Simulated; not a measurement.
# BiBC4N4, LDA: a self-consistent calculation at fixed positions

Program: an electronic-structure code (development build), plane waves with its own PAW datasets. The cell is a known structure type with other elements put in, then strained and with its atoms displaced. It was generated, and needn't be a real material.

## Input

Lengths are in Å, energies in eV and positions fractional. Keys for the starting density, mixing and convergence are left out.

```yaml
crystal:
  lattice:
    - [5.700806, -0.000478, -0.005734]
    - [-0.000478, 5.715694, -0.004017]
    - [-0.005734, -0.004017, 5.693311]
  atoms:
    - { symbol: Bi, position: [0.499747, 0.49143, 0.491422] }
    - { symbol: B, position: [0.004211, 0.004123, 0.002076] }
    - { symbol: C, position: [0.829504, 0.16689, 0.155929] }
    - { symbol: C, position: [0.170047, 0.165764, 0.826727] }
    - { symbol: C, position: [0.15952, 0.834795, 0.169454] }
    - { symbol: C, position: [0.833496, 0.827143, 0.83597] }
    - { symbol: "N", position: [0.711097, 0.286375, 0.288429] }
    - { symbol: "N", position: [0.294822, 0.295133, 0.704616] }
    - { symbol: "N", position: [0.290768, 0.704778, 0.281533] }
    - { symbol: "N", position: [0.710044, 0.703312, 0.707394] }
kpoints:
  mp_grid: { grid: [3, 3, 3], shift: [0.5, 0.5, 0.0] }
magnetization:
  spin_polarized: false
scf:
  occupations: { method: methfessel_paxton, width: 0.1168 }
  lower_state_search: "off"
hamiltonian:
  pseudopotentials: { kind: paw }
  xc: lda
basis:
  ecutwfc: 420
```

## Result

- Free energy: -14691.3664 eV per cell, -1469.1366 eV per atom (its zero depends on the PAW datasets)
- Energy extrapolated to zero smearing: -14691.3642 eV per cell
- Valence electrons: 54
- k-points at the start of the run: 14
- Spin: not polarised

Electrons near each atom are the smooth valence density's integral over a sphere (radii in Å: Bi 1.40, B 1.15, C 1.06, N 1.02). The spheres may overlap, only waves up to 11 Å⁻¹ are summed, and the values aren't ionic charges.

| Atom | Electrons |
|---|---|
| Bi 1 | 13.32 |
| B 2 | 3.57 |
| C 3 | 4.44 |
| C 4 | 4.34 |
| C 5 | 4.40 |
| C 6 | 4.34 |
| N 7 | 5.31 |
| N 8 | 5.27 |
| N 9 | 5.26 |
| N 10 | 5.24 |

Long-wave Fourier components of the smooth valence density, as its integral over the cell times exp(-iG·r), in electrons:

| h k l | d, Å | Re | Im |
|---|---|---|---|
| 0 1 0 | 5.716 | -7.94 | -0.74 |
| 1 0 0 | 5.701 | -7.63 | 0.04 |
| 0 0 1 | 5.693 | -7.35 | -0.69 |
| 1 -1 0 | 4.037 | 15.9 | -0.73 |
| 0 1 -1 | 4.037 | 15.8 | 0.43 |
| 1 1 0 | 4.036 | 15.9 | 0.83 |
| 1 0 -1 | 4.032 | 15.8 | -0.21 |
| 0 1 1 | 4.031 | 15.9 | 0.98 |
| 1 0 1 | 4.024 | 15.8 | 0.58 |
| 1 1 -1 | 3.296 | -6.01 | 19.3 |
| 1 -1 -1 | 3.294 | -6.83 | -18.3 |
| 1 -1 1 | 3.292 | -6.22 | 19.4 |
| 1 1 1 | 3.289 | -5.34 | -20.2 |
| 0 2 0 | 2.858 | -6.52 | 0.29 |

This state isn't known to be the ground state.
